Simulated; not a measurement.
# Zr2Ir2, a composed functional: a self-consistent calculation at fixed positions

Program: an electronic-structure code (development build), plane waves with its own PAW datasets. The cell is strained, with displaced atoms. It was generated, and needn't be a real material.

## Input

Lengths are in Å, energies in eV and positions fractional. Keys for the starting density, mixing and convergence are left out.

```yaml
crystal:
  lattice:
    - [3.276611, 0.003183, -3.276336]
    - [0.004454, 3.294365, 0.00127]
    - [3.273974, 0.005724, 3.273699]
  atoms:
    - { symbol: Zr, position: [0.979027, 0.456325, 0.475671] }
    - { symbol: Zr, position: [0.51787, 0.510725, 0.985738] }
    - { symbol: Ir, position: [0.971512, 0.031144, 0.034411] }
    - { symbol: Ir, position: [0.50911, 0.012153, 0.49969] }
kpoints:
  mp_grid: { grid: [4, 6, 4], shift: [0.5, 0.5, 0.5] }
magnetization:
  spin_polarized: false
scf:
  occupations: { method: fermi_dirac, width: 0.0102 }
  lower_state_search: "off"
hamiltonian:
  pseudopotentials: { kind: paw }
  xc: { exchange: r2scan, correlation: pbesol }
basis:
  ecutwfc: 500
```

## Result

- Free energy: -32330.3558 eV per cell, -8082.5889 eV per atom (its zero depends on the PAW datasets)
- Energy extrapolated to zero smearing: -32330.3551 eV per cell
- Valence electrons: 58
- k-points at the start of the run: 48
- Spin: not polarised

Electrons near each atom are the smooth valence density's integral over a sphere (radii in Å: Zr 1.40, Ir 1.40). The spheres may overlap, only waves up to 11 Å⁻¹ are summed, and the values aren't ionic charges.

| Atom | Electrons |
|---|---|
| Zr 1 | 10.29 |
| Zr 2 | 10.18 |
| Ir 3 | 16.25 |
| Ir 4 | 16.16 |

Long-wave Fourier components of the smooth valence density, as its integral over the cell times exp(-iG·r), in electrons:

| h k l | d, Å | Re | Im |
|---|---|---|---|
| 1 0 0 | 4.634 | -0.21 | 5.32 |
| 0 0 1 | 4.630 | -0.24 | -3.48 |
| 0 1 0 | 3.294 | 8.82 | -4.38 |
| 1 0 1 | 3.275 | 8.99 | -2.75 |
| 1 0 -1 | 3.275 | 7.97 | 5.08 |
| 0 1 1 | 2.687 | -1.18 | -0.87 |
| 1 1 0 | 2.687 | 0.39 | -1.97 |
| 1 -1 0 | 2.683 | -0.60 | 3.60 |
| 0 1 -1 | 2.681 | 0.07 | 2.28 |
| 1 1 1 | 2.326 | 21.9 | -0.87 |
| 1 -1 -1 | 2.324 | 21.3 | 2.46 |
| 1 1 -1 | 2.322 | 22.3 | 0.41 |
| 1 -1 1 | 2.320 | 22.7 | 1.53 |
| 2 0 0 | 2.317 | 22.0 | 1.89 |

This state isn't known to be the ground state.
